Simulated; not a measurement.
# Nd2O2, PBE +U: a self-consistent calculation at fixed positions

Program: an electronic-structure code (development build), plane waves with its own PAW datasets. The cell is a known structure type with other elements put in, at an estimated volume. It was generated, and needn't be a real material.

## Input

Lengths are in Å, energies in eV and positions fractional. Keys for the starting density, mixing and convergence are left out.

```yaml
crystal:
  lattice:
    - [5.29341776, 2.64670888, 2.64670888]
    - [2.64670888, 5.29341776, 2.64670888]
    - [2.64670888, 2.64670888, 5.29341776]
  atoms:
    - { symbol: Nd, position: [0.0, 0.0, 0.0], spin: 4.0 }
    - { symbol: Nd, position: [0.5, 0.5, 0.5], spin: 4.0 }
    - { symbol: O, position: [0.25, 0.25, 0.25] }
    - { symbol: O, position: [0.75, 0.75, 0.75] }
kpoints:
  mp_grid: { grid: [6, 6, 6], shift: [0.5, 0.5, 0.5] }
magnetization:
  spin_polarized: true
scf:
  occupations: { method: fermi_dirac }
hamiltonian:
  pseudopotentials: { kind: paw }
  xc: pbe
  hubbard:
    projectors: all-electron-ortho-atomic
    sites: [{ species: Nd, l: f, u_eff: 4.1 }]
basis:
  ecutwfc: 420
```

## Result

- Free energy: -15801.3030 eV per cell, -3950.3258 eV per atom (its zero depends on the PAW datasets)
- Energy extrapolated to zero smearing: -15801.2412 eV per cell
- Valence electrons: 40
- k-points at the start of the run: 108 (the crystal's symmetry wasn't imposed)
- Spin: collinear
- Total spin moment of the cell: about 7.2 μB

Electrons near each atom are the smooth valence density's integral over a sphere (radii in Å: Nd 1.40, O 0.95). The spheres may overlap, only waves up to 11 Å⁻¹ are summed, and the values aren't ionic charges. The spin moments are the program's own, from other spheres that don't overlap.

| Atom | Electrons | Spin moment, μB |
|---|---|---|
| Nd 1 | 11.55 | 3.34 |
| Nd 2 | 11.55 | 3.34 |
| O 3 | 5.57 | -0.04 |
| O 4 | 5.57 | -0.04 |

Long-wave Fourier components of the smooth valence density, as its integral over the cell times exp(-iG·r), in electrons:

| h k l | d, Å | Re | Im |
|---|---|---|---|
| 1 0 1 | 3.056 | 4.41 | 0.00 |
| 1 1 0 | 3.056 | 4.41 | 0.00 |
| 2 2 2 | 3.056 | 4.42 | 0.00 |
| 0 1 1 | 3.056 | 4.41 | 0.00 |
| 1 2 1 | 2.647 | 19.5 | 0.00 |
| 2 1 1 | 2.647 | 19.5 | 0.00 |
| 1 1 2 | 2.647 | 19.5 | 0.00 |
| 3 2 3 | 1.871 | 10.7 | 0.00 |
| 3 3 2 | 1.871 | 10.7 | 0.00 |
| 0 1 -1 | 1.871 | 10.7 | 0.00 |
| 1 -1 0 | 1.871 | 10.7 | 0.00 |
| 2 3 3 | 1.871 | 10.7 | 0.00 |
| 1 0 -1 | 1.871 | 10.7 | 0.00 |
| 3 2 1 | 1.596 | -0.98 | 0.00 |

This state isn't known to be the ground state. An open f shell has many self-consistent states, and a run often ends in a higher one.
